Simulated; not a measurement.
# Cs4P6, PBE: a self-consistent calculation at fixed positions

Program: an electronic-structure code (development build), plane waves with its own PAW datasets. The cell is a known structure type with other elements put in, then strained and with its atoms displaced. It was generated, and needn't be a real material.

## Input

Lengths are in Å, energies in eV and positions fractional. Keys for the starting density, mixing and convergence are left out.

```yaml
crystal:
  lattice:
    - [-4.807752, 0.006251, 4.52947]
    - [4.816182, 0.001269, 4.53849]
    - [0.000435, 7.328166, 4.540085]
  atoms:
    - { symbol: Cs, position: [0.711812, 0.301899, 0.012754] }
    - { symbol: Cs, position: [0.304433, 0.740173, 0.982234] }
    - { symbol: Cs, position: [0.724372, 0.213184, 0.541809] }
    - { symbol: Cs, position: [0.260767, 0.754294, 0.497084] }
    - { symbol: P, position: [0.133146, 0.123426, 0.12141] }
    - { symbol: P, position: [0.287214, 0.289032, 0.85103] }
    - { symbol: P, position: [0.875584, 0.832048, 0.846623] }
    - { symbol: P, position: [0.672218, 0.711966, 0.148665] }
    - { symbol: P, position: [0.868865, 0.827976, 0.303182] }
    - { symbol: P, position: [0.142787, 0.154416, 0.704329] }
kpoints:
  mp_grid: { grid: [3, 3, 3], shift: [0.0, 0.5, 0.0] }
magnetization:
  spin_polarized: false
scf:
  occupations: { method: gaussian, width: 0.0297 }
  lower_state_search: "off"
hamiltonian:
  pseudopotentials: { kind: paw }
  xc: pbe
basis:
  ecutwfc: 420
```

## Result

- Free energy: -27220.4654 eV per cell, -2722.0465 eV per atom (its zero depends on the PAW datasets)
- Energy extrapolated to zero smearing: -27220.4654 eV per cell
- Valence electrons: 66
- k-points at the start of the run: 14
- Spin: not polarised

Electrons near each atom are the smooth valence density's integral over a sphere (radii in Å: Cs 1.40, P 1.39). The spheres may overlap, only waves up to 11 Å⁻¹ are summed, and the values aren't ionic charges.

| Atom | Electrons |
|---|---|
| Cs 1 | 6.73 |
| Cs 2 | 6.74 |
| Cs 3 | 6.71 |
| Cs 4 | 6.71 |
| P 5 | 4.90 |
| P 6 | 4.88 |
| P 7 | 4.56 |
| P 8 | 4.46 |
| P 9 | 4.47 |
| P 10 | 4.56 |

Long-wave Fourier components of the smooth valence density, as its integral over the cell times exp(-iG·r), in electrons:

| h k l | d, Å | Re | Im |
|---|---|---|---|
| 0 0 1 | 7.324 | 8.26 | 2.56 |
| 0 1 1 | 6.023 | 5.01 | 0.30 |
| 0 1 0 | 6.021 | 6.15 | 1.44 |
| 1 0 1 | 6.017 | 4.63 | 0.46 |
| 1 0 0 | 6.008 | 2.56 | -0.57 |
| 1 -1 0 | 4.812 | -1.17 | -1.04 |
| 1 1 1 | 4.534 | -5.24 | -4.05 |
| 1 -1 1 | 4.024 | 5.76 | -1.99 |
| 1 -1 -1 | 4.020 | 6.37 | -0.30 |
| 1 0 2 | 3.928 | -3.90 | 0.12 |
| 0 1 2 | 3.928 | -9.07 | -1.23 |
| 0 1 -1 | 3.926 | -8.28 | -0.58 |
| 1 0 -1 | 3.921 | -6.19 | -0.76 |
| 1 1 2 | 3.858 | 9.31 | -3.85 |

This state isn't known to be the ground state.
